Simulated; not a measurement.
# Cl4Si2H8Sn2, r2SCAN: a self-consistent calculation at fixed positions

Program: an electronic-structure code (development build), plane waves with its own PAW datasets. The cell is a known structure type with other elements put in, at an estimated volume. It was generated, and needn't be a real material.

## Input

Lengths are in Å, energies in eV and positions fractional. Keys for the starting density, mixing and convergence are left out.

```yaml
crystal:
  lattice:
    - [6.22753, 0.0, 0.0]
    - [-3.004138, 6.000171, 0.0]
    - [-0.905685, -2.765268, 8.040554]
  atoms:
    - { symbol: Cl, position: [0.96486, 0.8448, 0.16215] }
    - { symbol: Cl, position: [0.03514, 0.1552, 0.83785] }
    - { symbol: Cl, position: [0.46946, 0.67963, 0.34287] }
    - { symbol: Cl, position: [0.53054, 0.32037, 0.65713] }
    - { symbol: Si, position: [0.78179, 0.62852, 0.30722] }
    - { symbol: Si, position: [0.21821, 0.37148, 0.69278] }
    - { symbol: H, position: [0.944, 0.72, 0.464] }
    - { symbol: H, position: [0.056, 0.28, 0.536] }
    - { symbol: Sn, position: [0.6746, 0.3026, 0.1909] }
    - { symbol: Sn, position: [0.3254, 0.6974, 0.8091] }
    - { symbol: H, position: [0.548686, 0.243253, 0.064647] }
    - { symbol: H, position: [0.451314, 0.756747, 0.935353] }
    - { symbol: H, position: [0.572351, 0.192537, 0.266917] }
    - { symbol: H, position: [0.427649, 0.807463, 0.733083] }
    - { symbol: H, position: [0.840411, 0.284307, 0.166392] }
    - { symbol: H, position: [0.159589, 0.715693, 0.833608] }
kpoints:
  mp_grid: { grid: [4, 3, 3], shift: [0.5, 0.5, 0.5] }
magnetization:
  spin_polarized: false
scf:
  occupations: { method: fermi_dirac, width: 0.0532 }
  lower_state_search: "off"
hamiltonian:
  pseudopotentials: { kind: paw }
  xc: r2scan
basis:
  ecutwfc: 500
```

## Result

- Free energy: -17778.4795 eV per cell, -1111.1550 eV per atom (its zero depends on the PAW datasets)
- Energy extrapolated to zero smearing: -17778.4795 eV per cell
- Valence electrons: 72
- k-points at the start of the run: 18
- Spin: not polarised

Electrons near each atom are the smooth valence density's integral over a sphere (radii in Å: Cl 1.28, Si 1.40, H 0.66, Sn 1.40). The spheres may overlap, only waves up to 11 Å⁻¹ are summed, and the values aren't ionic charges.

| Atom | Electrons |
|---|---|
| Cl 1 | 6.26 |
| Cl 2 | 6.26 |
| Cl 3 | 6.25 |
| Cl 4 | 6.25 |
| Si 5 | 4.68 |
| Si 6 | 4.68 |
| H 7 | 0.79 |
| H 8 | 0.79 |
| Sn 9 | 14.77 |
| Sn 10 | 14.77 |
| H 11 | 1.29 |
| H 12 | 1.29 |
| H 13 | 1.28 |
| H 14 | 1.28 |
| H 15 | 1.28 |
| H 16 | 1.28 |

Long-wave Fourier components of the smooth valence density, as its integral over the cell times exp(-iG·r), in electrons:

| h k l | d, Å | Re | Im |
|---|---|---|---|
| 0 0 1 | 8.041 | 7.26 | 0.00 |
| 0 1 0 | 5.674 | -9.74 | 0.00 |
| 0 1 -1 | 5.566 | 8.36 | 0.00 |
| 1 -1 0 | 5.475 | -5.18 | 0.00 |
| 1 0 0 | 5.396 | -10.3 | 0.00 |
| 1 0 -1 | 5.101 | -20.7 | 0.00 |
| 1 -1 1 | 4.665 | -22.6 | 0.00 |
| 1 -1 -1 | 4.398 | 11.6 | 0.00 |
| 0 1 1 | 4.056 | -1.00 | 0.00 |
| 1 0 1 | 4.043 | 26.9 | 0.00 |
| 0 0 2 | 4.020 | -25.5 | 0.00 |
| 0 1 -2 | 3.940 | 23.3 | 0.00 |
| 1 0 -2 | 3.690 | -7.15 | 0.00 |
| 1 1 -1 | 3.385 | 4.53 | 0.00 |

This state isn't known to be the ground state.
